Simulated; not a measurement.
# BiSe2Na, a composed functional: a self-consistent calculation at fixed positions

Program: an electronic-structure code (development build), plane waves with its own PAW datasets. The cell is a known structure type with other elements put in, at an estimated volume. It was generated, and needn't be a real material.

## Input

Lengths are in Å, energies in eV and positions fractional. Keys for the starting density, mixing and convergence are left out.

```yaml
crystal:
  lattice:
    - [2.116124, 3.665233, 0.0]
    - [-2.116124, 3.665233, 0.0]
    - [0.0, -2.443485, 7.076974]
  atoms:
    - { symbol: Bi, position: [0.0, 0.0, 0.0] }
    - { symbol: Se, position: [0.25749, 0.25749, 0.77247] }
    - { symbol: Se, position: [0.74251, 0.74251, 0.22753] }
    - { symbol: Na, position: [0.5, 0.5, 0.5] }
kpoints:
  mp_grid: { grid: [5, 5, 3], shift: [0.0, 0.0, 0.5] }
magnetization:
  spin_polarized: false
scf:
  occupations: { method: gaussian, width: 0.1087 }
  lower_state_search: "off"
hamiltonian:
  pseudopotentials: { kind: paw }
  xc: { exchange: rpbe, correlation: lyp }
basis:
  ecutwfc: 420
```

## Result

- Free energy: -24839.3041 eV per cell, -6209.8260 eV per atom (its zero depends on the PAW datasets)
- Energy extrapolated to zero smearing: -24839.3041 eV per cell
- Valence electrons: 56
- k-points at the start of the run: 24
- Spin: not polarised

Electrons near each atom are the smooth valence density's integral over a sphere (radii in Å: Bi 1.40, Se 1.40, Na 1.40). The spheres may overlap, only waves up to 11 Å⁻¹ are summed, and the values aren't ionic charges.

| Atom | Electrons |
|---|---|
| Bi 1 | 12.63 |
| Se 2 | 15.04 |
| Se 3 | 15.04 |
| Na 4 | 8.21 |

Long-wave Fourier components of the smooth valence density, as the integral over the cell of the density times exp(-iG·r), in electrons:

| h k l | d, Å | Re | Im |
|---|---|---|---|
| 0 0 1 | 7.077 | 8.87 | 0.00 |
| 1 1 -1 | 3.612 | 1.06 | 0.00 |
| 0 1 0 | 3.612 | 1.06 | 0.00 |
| 1 0 0 | 3.612 | 1.06 | 0.00 |
| 0 0 2 | 3.538 | -6.96 | 0.00 |
| 1 1 0 | 3.465 | -7.77 | 0.00 |
| 0 1 -1 | 3.465 | -7.77 | 0.00 |
| 1 0 -1 | 3.465 | -7.77 | 0.00 |
| 0 1 1 | 3.016 | 36.1 | 0.00 |
| 1 0 1 | 3.016 | 36.1 | 0.00 |
| 1 1 -2 | 3.016 | 36.1 | 0.00 |
| 0 1 -2 | 2.775 | -4.04 | 0.00 |
| 1 0 -2 | 2.775 | -4.04 | 0.00 |
| 1 1 1 | 2.775 | -4.04 | 0.00 |

This state isn't known to be the ground state.
